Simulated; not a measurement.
# Au2Cr2S4, r2SCAN: a self-consistent calculation at fixed positions

Program: an electronic-structure code (development build), plane waves with its own PAW datasets. The cell is strained, with displaced atoms. It was generated, and needn't be a real material.

## Input

Lengths are in Å, energies in eV and positions fractional. Keys for the starting density, mixing and convergence are left out.

```yaml
crystal:
  lattice:
    - [5.199512, 3.050635, 0.09436]
    - [-1.670671, 2.942381, 0.017097]
    - [1.812538, 1.103258, 7.145937]
  atoms:
    - { symbol: Au, position: [0.16252, 0.010776, 0.514326], spin: 0.0 }
    - { symbol: Au, position: [0.668086, 0.52397, 0.488308], spin: 0.0 }
    - { symbol: Cr, position: [0.177345, 0.491203, 0.01847], spin: 3.0 }
    - { symbol: Cr, position: [0.685531, 0.993082, 0.010015], spin: 3.0 }
    - { symbol: S, position: [0.072229, 0.995586, 0.815934], spin: 0.0 }
    - { symbol: S, position: [0.552969, 0.464202, 0.832649], spin: 0.0 }
    - { symbol: S, position: [0.255171, 0.028919, 0.183063], spin: 0.0 }
    - { symbol: S, position: [0.755003, 0.518362, 0.194488], spin: 0.0 }
kpoints:
  mp_grid: { grid: [3, 5, 3], shift: [0.5, 0.0, 0.5] }
magnetization:
  spin_polarized: true
scf:
  occupations: { method: fermi_dirac, width: 0.022 }
hamiltonian:
  pseudopotentials: { kind: paw }
  xc: r2scan
basis:
  ecutwfc: 500
```

## Result

- Free energy: -36720.3463 eV per cell, -4590.0433 eV per atom (its zero depends on the PAW datasets)
- Energy extrapolated to zero smearing: -36720.3463 eV per cell
- Valence electrons: 90
- k-points at the start of the run: 23
- Spin: collinear
- Total spin moment of the cell: about 6.0 μB

Electrons near each atom are the smooth valence density's integral over a sphere (radii in Å: Au 1.40, Cr 1.40, S 1.32). The spheres may overlap, only waves up to 11 Å⁻¹ are summed, and the values aren't ionic charges. The spin moments are the program's own, from other spheres that don't overlap.

| Atom | Electrons | Spin moment, μB |
|---|---|---|
| Au 1 | 18.01 | 0.00 |
| Au 2 | 18.02 | 0.00 |
| Cr 3 | 13.74 | 2.45 |
| Cr 4 | 13.56 | 2.59 |
| S 5 | 5.72 | -0.01 |
| S 6 | 5.54 | -0.03 |
| S 7 | 5.69 | -0.03 |
| S 8 | 5.89 | -0.02 |

Long-wave Fourier components of the smooth valence density, as its integral over the cell times exp(-iG·r), in electrons:

| h k l | d, Å | Re | Im |
|---|---|---|---|
| 0 0 1 | 7.112 | -0.40 | -2.33 |
| 1 0 0 | 5.752 | 0.85 | 0.01 |
| 1 0 1 | 5.318 | 1.93 | 0.67 |
| 1 0 -1 | 3.933 | -2.41 | -1.21 |
| 0 0 2 | 3.556 | 37.9 | -3.36 |
| 1 0 2 | 3.535 | -4.60 | -2.48 |
| 0 1 0 | 3.383 | 0.16 | 0.11 |
| 0 1 1 | 3.067 | 0.37 | 1.28 |
| 0 1 -1 | 3.044 | -0.57 | -4.18 |
| 2 0 1 | 2.996 | 1.36 | 13.9 |
| 1 1 0 | 2.930 | 4.72 | -10.7 |
| 1 -1 0 | 2.902 | 11.6 | -8.51 |
| 1 1 1 | 2.877 | -17.5 | 40.0 |
| 2 0 0 | 2.876 | -24.2 | -36.5 |

This state isn't known to be the ground state.
